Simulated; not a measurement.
# Tl2Eu4Cl2O6, LDA: a self-consistent calculation at fixed positions

Program: an electronic-structure code (development build), plane waves with its own PAW datasets. The cell is a known structure type with other elements put in, at an estimated volume. It was generated, and needn't be a real material.

## Input

Lengths are in Å, energies in eV and positions fractional. Keys for the starting density, mixing and convergence are left out.

```yaml
crystal:
  lattice:
    - [4.048339, 0.0, 0.0]
    - [-2.024169, 3.505966, 0.0]
    - [0.0, 0.0, 19.421511]
  atoms:
    - { symbol: Tl, position: [0.66667, 0.33333, 0.75] }
    - { symbol: Tl, position: [0.33333, 0.66667, 0.25] }
    - { symbol: Eu, position: [0.33333, 0.66667, 0.60842] }
    - { symbol: Eu, position: [0.66667, 0.33333, 0.10842] }
    - { symbol: Eu, position: [0.33333, 0.66667, 0.89158] }
    - { symbol: Eu, position: [0.66667, 0.33333, 0.39158] }
    - { symbol: Cl, position: [0.0, 0.0, 0.5] }
    - { symbol: Cl, position: [0.0, 0.0, 0.0] }
    - { symbol: O, position: [0.66667, 0.33333, 0.6353] }
    - { symbol: O, position: [0.33333, 0.66667, 0.1353] }
    - { symbol: O, position: [0.66667, 0.33333, 0.8647] }
    - { symbol: O, position: [0.33333, 0.66667, 0.3647] }
    - { symbol: O, position: [0.33333, 0.66667, 0.75] }
    - { symbol: O, position: [0.66667, 0.33333, 0.25] }
kpoints:
  mp_grid: { grid: [5, 5, 1], shift: [0.0, 0.0, 0.5] }
magnetization:
  spin_polarized: false
scf:
  occupations: { method: fermi_dirac }
  lower_state_search: "off"
hamiltonian:
  pseudopotentials: { kind: paw }
  xc: lda
basis:
  ecutwfc: 420
```

## Result

- Free energy: -61965.1746 eV per cell, -4426.0839 eV per atom (its zero depends on the PAW datasets)
- Energy extrapolated to zero smearing: -61963.3769 eV per cell
- Valence electrons: 144
- k-points at the start of the run: 5
- Spin: not polarised

Electrons near each atom are the smooth valence density's integral over a sphere (radii in Å: Tl 1.40, Eu 1.40, Cl 1.28, O 0.95). The spheres may overlap, only waves up to 11 Å⁻¹ are summed, and the values aren't ionic charges.

| Atom | Electrons |
|---|---|
| Tl 1 | 11.35 |
| Tl 2 | 11.35 |
| Eu 3 | 14.74 |
| Eu 4 | 14.74 |
| Eu 5 | 14.74 |
| Eu 6 | 14.74 |
| Cl 7 | 6.18 |
| Cl 8 | 6.18 |
| O 9 | 5.61 |
| O 10 | 5.61 |
| O 11 | 5.61 |
| O 12 | 5.61 |
| O 13 | 5.51 |
| O 14 | 5.51 |

Long-wave Fourier components of the smooth valence density, as its integral over the cell times exp(-iG·r), in electrons:

| h k l | d, Å | Re | Im |
|---|---|---|---|
| 0 0 2 | 9.711 | -12.8 | 0.00 |
| 0 0 4 | 4.855 | -27.8 | 0.00 |
| 0 1 0 | 3.506 | -36.2 | 0.00 |
| 1 -1 0 | 3.506 | -36.2 | 0.00 |
| 1 0 0 | 3.506 | -36.2 | 0.00 |
| 0 1 1 | 3.450 | -5.56 | 0.00 |
| 0 1 -1 | 3.450 | 5.56 | 0.00 |
| 1 -1 1 | 3.450 | -5.56 | 0.00 |
| 1 -1 -1 | 3.450 | 5.56 | 0.00 |
| 1 0 1 | 3.450 | 5.56 | 0.00 |
| 1 0 -1 | 3.450 | -5.56 | 0.00 |
| 1 -1 2 | 3.298 | 17.2 | 0.00 |
| 1 -1 -2 | 3.298 | 17.2 | 0.00 |
| 0 1 2 | 3.298 | 17.2 | 0.00 |

This state isn't known to be the ground state.
